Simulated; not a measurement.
# I4Hg2, r2SCAN: a self-consistent calculation at fixed positions

Program: an electronic-structure code (development build), plane waves with its own PAW datasets. The cell is strained, with displaced atoms. It was generated, and needn't be a real material.

## Input

Lengths are in Å, energies in eV and positions fractional. Keys for the starting density, mixing and convergence are left out.

```yaml
crystal:
  lattice:
    - [4.51919, 0.035295, -0.055769]
    - [0.035295, 4.481855, -0.009735]
    - [-0.159211, -0.027792, 12.892817]
  atoms:
    - { symbol: I, position: [0.050898, 0.508232, 0.129031] }
    - { symbol: I, position: [0.891621, 0.499383, 0.634402] }
    - { symbol: I, position: [0.430324, 0.998565, 0.35754] }
    - { symbol: I, position: [0.459784, 0.978822, 0.858566] }
    - { symbol: Hg, position: [0.995569, 0.921847, 0.997023] }
    - { symbol: Hg, position: [0.579768, 0.533075, 0.484251] }
kpoints:
  mp_grid: { grid: [4, 4, 2], shift: [0.0, 0.5, 0.0] }
magnetization:
  spin_polarized: false
scf:
  occupations: { method: fermi_dirac }
  lower_state_search: "off"
hamiltonian:
  pseudopotentials: { kind: paw }
  xc: r2scan
basis:
  ecutwfc: 500
```

## Result

- Free energy: -57768.9383 eV per cell, -9628.1564 eV per atom (its zero depends on the PAW datasets)
- Energy extrapolated to zero smearing: -57768.9383 eV per cell
- Valence electrons: 108
- k-points at the start of the run: 16
- Spin: not polarised

Electrons near each atom are the smooth valence density's integral over a sphere (radii in Å: I 1.40, Hg 1.40). The spheres may overlap, only waves up to 11 Å⁻¹ are summed, and the values aren't ionic charges.

| Atom | Electrons |
|---|---|
| I 1 | 15.13 |
| I 2 | 15.22 |
| I 3 | 15.08 |
| I 4 | 15.05 |
| Hg 5 | 18.57 |
| Hg 6 | 18.71 |

Long-wave Fourier components of the smooth valence density, as the integral over the cell of the density times exp(-iG·r), in electrons:

| h k l | d, Å | Re | Im |
|---|---|---|---|
| 0 0 1 | 12.890 | 0.59 | -1.22 |
| 0 0 2 | 6.445 | 26.3 | 3.55 |
| 1 0 0 | 4.518 | -0.07 | 3.43 |
| 0 1 0 | 4.481 | -1.61 | 13.3 |
| 1 0 -1 | 4.297 | 40.2 | -13.5 |
| 0 0 3 | 4.297 | 1.59 | -4.41 |
| 0 1 -1 | 4.238 | 28.7 | 4.33 |
| 1 0 1 | 4.231 | 20.1 | -14.1 |
| 0 1 1 | 4.228 | 27.7 | 6.88 |
| 1 0 -2 | 3.743 | -5.09 | 52.4 |
| 0 1 -2 | 3.686 | -2.21 | -34.9 |
| 0 1 2 | 3.672 | -5.98 | 53.3 |
| 1 0 2 | 3.657 | 15.1 | -35.6 |
| 0 0 4 | 3.222 | -15.4 | 0.79 |

This state isn't known to be the ground state.
